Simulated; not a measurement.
# CSc, r2SCAN: a self-consistent calculation at fixed positions

Program: an electronic-structure code (development build), plane waves with its own PAW datasets. The cell is a known structure type with other elements put in, at an estimated volume. It was generated, and needn't be a real material.

## Input

Lengths are in Å, energies in eV and positions fractional. Keys for the starting density, mixing and convergence are left out.

```yaml
crystal:
  lattice:
    - [0.0, 2.3418, 2.3418]
    - [2.3418, 0.0, 2.3418]
    - [2.3418, 2.3418, 0.0]
  atoms:
    - { symbol: C, position: [0.0, 0.0, 0.0] }
    - { symbol: Sc, position: [0.5, 0.5, 0.5] }
kpoints:
  mp_grid: { grid: [7, 7, 7], shift: [0.0, 0.0, 0.0] }
magnetization:
  spin_polarized: false
scf:
  occupations: { method: fermi_dirac }
  lower_state_search: "off"
hamiltonian:
  pseudopotentials: { kind: paw }
  xc: r2scan
basis:
  ecutwfc: 500
```

## Result

- Free energy: -2392.8201 eV per cell, -1196.4100 eV per atom (its zero depends on the PAW datasets)
- Energy extrapolated to zero smearing: -2392.8024 eV per cell
- Valence electrons: 15
- k-points at the start of the run: 20
- Spin: not polarised

Electrons near each atom are the smooth valence density's integral over a sphere (radii in Å: C 1.06, Sc 1.40). The spheres may overlap, only waves up to 11 Å⁻¹ are summed, and the values aren't ionic charges.

| Atom | Electrons |
|---|---|
| C 1 | 3.66 |
| Sc 2 | 9.83 |

Long-wave Fourier components of the smooth valence density, as its integral over the cell times exp(-iG·r), in electrons:

| h k l | d, Å | Re | Im |
|---|---|---|---|
| 0 0 1 | 2.704 | -3.65 | 0.00 |
| 0 1 0 | 2.704 | -3.65 | 0.00 |
| 1 0 0 | 2.704 | -3.65 | 0.00 |
| 1 1 1 | 2.704 | -3.65 | 0.00 |
| 0 1 1 | 2.342 | 6.64 | 0.00 |
| 1 0 1 | 2.342 | 6.64 | 0.00 |
| 1 1 0 | 2.342 | 6.64 | 0.00 |
| 1 2 1 | 1.656 | 3.58 | 0.00 |
| 2 1 1 | 1.656 | 3.58 | 0.00 |
| 0 1 -1 | 1.656 | 3.58 | 0.00 |
| 1 0 -1 | 1.656 | 3.58 | 0.00 |
| 1 1 2 | 1.656 | 3.58 | 0.00 |
| 1 -1 0 | 1.656 | 3.58 | 0.00 |
| 0 1 2 | 1.412 | -1.76 | 0.00 |

This state isn't known to be the ground state.
